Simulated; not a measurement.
# In2Li2O4, r2SCAN with spin-orbit coupling: a self-consistent calculation at fixed positions

Program: an electronic-structure code (development build), plane waves with its own PAW datasets. The cell is strained, with displaced atoms. It was generated, and needn't be a real material.

## Input

Lengths are in Å, energies in eV and positions fractional. Keys for the starting density, mixing and convergence are left out.

```yaml
crystal:
  lattice:
    - [-0.037819, 4.337934, 0.022624]
    - [4.403855, -0.037819, 0.027467]
    - [2.153694, 2.125904, -4.622059]
  atoms:
    - { symbol: In, position: [0.995169, 0.993166, 0.012222] }
    - { symbol: In, position: [0.718603, 0.249232, 0.502021] }
    - { symbol: Li, position: [0.478348, 0.535427, 0.989565] }
    - { symbol: Li, position: [0.272637, 0.755954, 0.491649] }
    - { symbol: O, position: [0.214764, 0.250396, 0.499362] }
    - { symbol: O, position: [0.028286, 0.48055, 0.008392] }
    - { symbol: O, position: [0.501854, 0.020976, 0.993953] }
    - { symbol: O, position: [0.765449, 0.763158, 0.494274] }
kpoints:
  mp_grid: { grid: [5, 5, 4], shift: [0.0, 0.0, 0.5] }
magnetization:
  noncollinear: true
  spin_orbit: true
scf:
  occupations: { method: fermi_dirac, width: 0.0994 }
hamiltonian:
  pseudopotentials: { kind: paw_fr }
  xc: r2scan
basis:
  ecutwfc: 500
```

## Result

- Free energy: -13893.3908 eV per cell, -1736.6739 eV per atom (its zero depends on the PAW datasets)
- Energy extrapolated to zero smearing: -13893.3908 eV per cell
- Valence electrons: 56
- k-points at the start of the run: 50
- Spin: spinor wavefunctions, with every site's spin moment under 0.01 μB

Electrons near each atom are the smooth valence density's integral over a sphere (radii in Å: In 1.40, Li 1.40, O 0.95). The spheres may overlap, only waves up to 11 Å⁻¹ are summed, and the values aren't ionic charges.

| Atom | Electrons |
|---|---|
| In 1 | 11.53 |
| In 2 | 11.53 |
| Li 3 | 3.19 |
| Li 4 | 3.00 |
| O 5 | 5.68 |
| O 6 | 5.69 |
| O 7 | 5.70 |
| O 8 | 5.69 |

Long-wave Fourier components of the smooth valence density, as the integral over the cell of the density times exp(-iG·r), in electrons:

| h k l | d, Å | Re | Im |
|---|---|---|---|
| 0 0 1 | 4.647 | -0.03 | -0.90 |
| 0 1 0 | 3.999 | 7.54 | -7.46 |
| 0 1 1 | 3.960 | 6.77 | 6.11 |
| 1 0 0 | 3.946 | 6.44 | 5.96 |
| 1 0 1 | 3.914 | 7.14 | -9.03 |
| 1 -1 0 | 3.117 | 0.15 | 1.08 |
| 1 1 1 | 3.063 | 0.04 | 0.09 |
| 1 -1 1 | 2.590 | 0.44 | 0.98 |
| 1 -1 -1 | 2.587 | 0.30 | 1.99 |
| 1 1 0 | 2.577 | 0.35 | 2.01 |
| 0 1 -1 | 2.549 | 4.04 | 4.67 |
| 1 1 2 | 2.539 | 0.41 | 1.03 |
| 1 0 -1 | 2.534 | 4.96 | -4.39 |
| 0 1 2 | 2.519 | 4.44 | -5.48 |

This state isn't known to be the ground state.
